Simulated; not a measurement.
# SrO2, PBE: a self-consistent calculation at fixed positions

Program: an electronic-structure code (development build), plane waves with its own PAW datasets. The cell matches entry 1010114 of the Crystallography Open Database, at 0.972 times its volume per atom.

## Input

Lengths are in Å, energies in eV and positions fractional. Keys for the starting density, mixing and convergence are left out.

```yaml
crystal:
  lattice:
    - [0.0, 3.516916, 0.0]
    - [3.516916, 0.0, 0.0]
    - [1.758458, 1.758458, -3.244479]
  atoms:
    - { symbol: Sr, position: [0.0, 0.0, 0.0] }
    - { symbol: O, position: [0.397, 0.397, 0.206] }
    - { symbol: O, position: [0.603, 0.603, 0.794] }
kpoints:
  mp_grid: { grid: [6, 6, 6], shift: [0.0, 0.0, 0.0] }
magnetization:
  spin_polarized: false
scf:
  occupations: { method: fermi_dirac }
  lower_state_search: "off"
hamiltonian:
  pseudopotentials: { kind: paw }
  xc: pbe
basis:
  ecutwfc: 420
```

## Result

- Free energy: -4679.3526 eV per cell, -1559.7842 eV per atom (its zero depends on the PAW datasets)
- Energy extrapolated to zero smearing: -4679.3526 eV per cell
- Valence electrons: 22
- k-points at the start of the run: 30
- Spin: not polarised

Electrons near each atom are the smooth valence density's integral over a sphere (radii in Å: Sr 1.40, O 0.95). The spheres may overlap, only waves up to 11 Å⁻¹ are summed, and the values aren't ionic charges.

| Atom | Electrons |
|---|---|
| Sr 1 | 8.13 |
| O 2 | 5.93 |
| O 3 | 5.93 |

Long-wave Fourier components of the smooth valence density, as its integral over the cell times exp(-iG·r), in electrons:

| h k l | d, Å | Re | Im |
|---|---|---|---|
| 0 0 1 | 3.244 | 7.36 | 0.00 |
| 0 1 0 | 3.092 | -2.31 | 0.00 |
| 1 0 0 | 3.092 | -2.31 | 0.00 |
| 0 1 1 | 3.092 | -2.31 | 0.00 |
| 1 0 1 | 3.092 | -2.31 | 0.00 |
| 1 1 1 | 2.487 | 11.2 | 0.00 |
| 1 -1 0 | 2.487 | 11.2 | 0.00 |
| 1 1 0 | 1.974 | 3.75 | 0.00 |
| 1 -1 1 | 1.974 | 3.75 | 0.00 |
| 1 -1 -1 | 1.974 | 3.75 | 0.00 |
| 1 1 2 | 1.974 | 3.75 | 0.00 |
| 0 1 -1 | 1.842 | 4.12 | 0.00 |
| 1 0 -1 | 1.842 | 4.12 | 0.00 |
| 0 1 2 | 1.842 | 4.12 | 0.00 |

This state isn't known to be the ground state.
